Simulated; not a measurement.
# Rb2Eu2S4, PBE: a self-consistent calculation at fixed positions

Program: an electronic-structure code (development build), plane waves with its own PAW datasets. The cell is a known structure type with other elements put in, at an estimated volume. It was generated, and needn't be a real material.

## Input

Lengths are in Å, energies in eV and positions fractional. Keys for the starting density, mixing and convergence are left out.

```yaml
crystal:
  lattice:
    - [2.08381714, 3.6092825, 0.0]
    - [-4.16763428, 4.812377, 7.50262721]
    - [2.08381714, 1.2030945, 7.50262721]
  atoms:
    - { symbol: Rb, position: [0.0, 0.0, 0.0] }
    - { symbol: Rb, position: [0.5, 0.5, 0.5] }
    - { symbol: Eu, position: [0.25, 0.25, 0.25] }
    - { symbol: Eu, position: [0.75, 0.75, 0.75] }
    - { symbol: S, position: [0.148055, 0.617315, 0.086575] }
    - { symbol: S, position: [0.648055, 0.117315, 0.586575] }
    - { symbol: S, position: [0.351945, 0.882685, 0.413425] }
    - { symbol: S, position: [0.851945, 0.382685, 0.913425] }
kpoints:
  mp_grid: { grid: [5, 3, 3], shift: [0.5, 0.5, 0.0] }
magnetization:
  spin_polarized: true
scf:
  occupations: { method: fermi_dirac }
hamiltonian:
  pseudopotentials: { kind: paw }
  xc: pbe
basis:
  ecutwfc: 420
```

## Result

- Free energy: -27688.7731 eV per cell, -3461.0966 eV per atom (its zero depends on the PAW datasets)
- Energy extrapolated to zero smearing: -27688.6339 eV per cell
- Valence electrons: 76
- k-points at the start of the run: 23
- Spin: collinear
- Total spin moment of the cell: about 12.0 μB

Electrons near each atom are the smooth valence density's integral over a sphere (radii in Å: Rb 1.40, Eu 1.40, S 1.32). The spheres may overlap, only waves up to 11 Å⁻¹ are summed, and the values aren't ionic charges. The spin moments are the program's own, from other spheres that don't overlap.

| Atom | Electrons | Spin moment, μB |
|---|---|---|
| Rb 1 | 7.49 | -0.01 |
| Rb 2 | 7.49 | -0.01 |
| Eu 3 | 14.69 | 6.33 |
| Eu 4 | 14.69 | 6.33 |
| S 5 | 5.33 | -0.18 |
| S 6 | 5.33 | -0.18 |
| S 7 | 5.33 | -0.18 |
| S 8 | 5.33 | -0.18 |

Long-wave Fourier components of the smooth valence density, as its integral over the cell times exp(-iG·r), in electrons:

| h k l | d, Å | Re | Im |
|---|---|---|---|
| 0 1 1 | 7.503 | -21.0 | 0.00 |
| 0 2 2 | 3.751 | 21.0 | 0.00 |
| 1 0 1 | 3.564 | -10.4 | 0.00 |
| 1 1 0 | 3.564 | -10.4 | 0.00 |
| 0 2 0 | 3.564 | -10.4 | 0.00 |
| 1 -1 0 | 3.437 | 18.2 | 0.00 |
| 1 2 1 | 3.437 | 18.2 | 0.00 |
| 0 1 -1 | 3.437 | 18.2 | 0.00 |
| 1 0 -1 | 3.038 | 38.2 | 0.00 |
| 1 1 2 | 3.038 | 38.2 | 0.00 |
| 0 3 1 | 3.038 | 38.2 | 0.00 |
| 1 3 2 | 2.816 | -6.10 | 0.00 |
| 1 -2 -1 | 2.816 | -6.10 | 0.00 |
| 0 0 2 | 2.816 | -6.10 | 0.00 |

This state isn't known to be the ground state.
